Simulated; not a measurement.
# Ag8As4, r2SCAN: a self-consistent calculation at fixed positions

Program: an electronic-structure code (development build), plane waves with its own PAW datasets. The cell is a known structure type with other elements put in, then strained and with its atoms displaced. It was generated, and needn't be a real material.

## Input

Lengths are in Å, energies in eV and positions fractional. Keys for the starting density, mixing and convergence are left out.

```yaml
crystal:
  lattice:
    - [7.575043, -0.088314, 0.059564]
    - [-0.048905, 4.294695, 0.091723]
    - [3.020378, 0.118703, 7.078386]
  atoms:
    - { symbol: Ag, position: [0.652442, 0.191869, 0.367008] }
    - { symbol: Ag, position: [0.859115, 0.674038, 0.112408] }
    - { symbol: Ag, position: [0.361691, 0.866069, 0.603783] }
    - { symbol: Ag, position: [0.128142, 0.289039, 0.880976] }
    - { symbol: Ag, position: [0.361977, 0.82267, 0.975499] }
    - { symbol: Ag, position: [0.158638, 0.303223, 0.522191] }
    - { symbol: Ag, position: [0.648616, 0.074422, 0.001432] }
    - { symbol: Ag, position: [0.85716, 0.687759, 0.487383] }
    - { symbol: As, position: [0.06211, 0.170257, 0.223869] }
    - { symbol: As, position: [0.46744, 0.662628, 0.275575] }
    - { symbol: As, position: [0.980383, 0.877699, 0.783275] }
    - { symbol: As, position: [0.517317, 0.378524, 0.741475] }
kpoints:
  mp_grid: { grid: [3, 4, 3], shift: [0.5, 0.0, 0.5] }
magnetization:
  spin_polarized: false
scf:
  occupations: { method: fermi_dirac }
  lower_state_search: "off"
hamiltonian:
  pseudopotentials: { kind: paw }
  xc: r2scan
basis:
  ecutwfc: 500
```

## Result

- Free energy: -80286.4974 eV per cell, -6690.5414 eV per atom (its zero depends on the PAW datasets)
- Energy extrapolated to zero smearing: -80286.4104 eV per cell
- Valence electrons: 212
- k-points at the start of the run: 19
- Spin: not polarised

Electrons near each atom are the smooth valence density's integral over a sphere (radii in Å: Ag 1.40, As 1.40). The spheres may overlap, only waves up to 11 Å⁻¹ are summed, and the values aren't ionic charges.

| Atom | Electrons |
|---|---|
| Ag 1 | 18.15 |
| Ag 2 | 18.22 |
| Ag 3 | 18.26 |
| Ag 4 | 18.34 |
| Ag 5 | 18.13 |
| Ag 6 | 18.13 |
| Ag 7 | 18.18 |
| Ag 8 | 17.96 |
| As 9 | 13.97 |
| As 10 | 14.07 |
| As 11 | 14.29 |
| As 12 | 13.99 |

Long-wave Fourier components of the smooth valence density, as its integral over the cell times exp(-iG·r), in electrons:

| h k l | d, Å | Re | Im |
|---|---|---|---|
| 0 0 1 | 7.050 | 2.66 | 1.78 |
| 1 0 0 | 6.940 | -0.27 | -3.22 |
| 1 0 1 | 6.387 | 28.7 | 4.57 |
| 0 1 0 | 4.291 | 14.0 | 2.15 |
| 1 0 -1 | 4.179 | -27.1 | 2.44 |
| 1 0 2 | 3.820 | -2.69 | -1.61 |
| 2 0 1 | 3.768 | 3.71 | 2.31 |
| 0 1 1 | 3.738 | 16.7 | 10.2 |
| 1 -1 0 | 3.714 | 3.07 | 6.06 |
| 0 1 -1 | 3.597 | 12.3 | 0.53 |
| 1 1 0 | 3.589 | -15.6 | -8.56 |
| 1 1 1 | 3.568 | -3.58 | 4.72 |
| 1 -1 1 | 3.555 | 1.36 | 16.4 |
| 0 0 2 | 3.525 | 18.1 | 6.15 |

This state isn't known to be the ground state.
